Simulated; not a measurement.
# Sr2AgO2Cl2, HSE06: a self-consistent calculation at fixed positions

Program: an electronic-structure code (development build), plane waves with its own PAW datasets. The cell is a crystal's, with a point defect. It was generated, and needn't be a real material.

## Input

Lengths are in Å, energies in eV and positions fractional. Keys for the starting density, mixing and convergence are left out.

```yaml
crystal:
  lattice:
    - [0.003054, 4.155031, 0.009265]
    - [4.070007, 0.003054, 0.089351]
    - [1.860998, 2.06084, -8.037565]
  atoms:
    - { symbol: Sr, position: [0.397122, 0.396228, 0.221711] }
    - { symbol: Sr, position: [0.588523, 0.492921, 0.781387] }
    - { symbol: Ag, position: [0.999257, 0.961, 0.973578] }
    - { symbol: O, position: [0.444233, 0.988602, 0.023123] }
    - { symbol: O, position: [0.024321, 0.464832, 0.987176] }
    - { symbol: Cl, position: [0.141674, 0.166555, 0.643447] }
    - { symbol: Cl, position: [0.860599, 0.819632, 0.333941] }
kpoints:
  mp_grid: { grid: [3, 3, 1], shift: [0, 0, 0] }
magnetization:
  spin_polarized: false
scf:
  occupations: { method: fermi_dirac }
hamiltonian:
  pseudopotentials: { kind: paw }
  xc: hse06
basis:
  ecutwfc: 420
```

## Result

The hybrid ran on the mesh above. Its free energy and density were then corrected to a 5×5×3 mesh, by adding the change that a PBE run showed between the two meshes.

- Free energy: -17989.5240 eV per cell, -2569.9320 eV per atom (its zero depends on the PAW datasets)
- Valence electrons: 65
- k-points at the start of the run: 5
- Spin: not polarised

Electrons near each atom are the smooth valence density's integral over a sphere (radii in Å: Sr 1.40, Ag 1.40, O 0.95, Cl 1.28). The spheres may overlap, only waves up to 11 Å⁻¹ are summed, and the values aren't ionic charges.

| Atom | Electrons |
|---|---|
| Sr 1 | 8.00 |
| Sr 2 | 8.04 |
| Ag 3 | 18.50 |
| O 4 | 5.66 |
| O 5 | 5.68 |
| Cl 6 | 6.30 |
| Cl 7 | 6.28 |

Long-wave Fourier components of the smooth valence density, as its integral over the cell times exp(-iG·r), in electrons:

| h k l | d, Å | Re | Im |
|---|---|---|---|
| 0 0 1 | 8.081 | 25.3 | 1.97 |
| 0 0 2 | 4.040 | 9.40 | 3.95 |
| 1 0 0 | 4.029 | 11.2 | -3.05 |
| 1 0 1 | 4.020 | 8.74 | 0.98 |
| 0 1 0 | 3.986 | 7.97 | -0.97 |
| 0 1 1 | 3.904 | 12.8 | 2.50 |
| 0 1 -1 | 3.316 | 6.33 | 2.06 |
| 1 0 -1 | 3.297 | 9.72 | -4.77 |
| 1 0 2 | 3.283 | 10.7 | 3.37 |
| 0 1 2 | 3.180 | 11.0 | 5.47 |
| 1 1 1 | 2.908 | 16.6 | 6.83 |
| 1 -1 0 | 2.905 | 18.3 | -5.40 |
| 1 1 0 | 2.767 | 5.61 | 2.80 |
| 1 -1 1 | 2.758 | 2.66 | -1.47 |

This state isn't known to be the ground state.
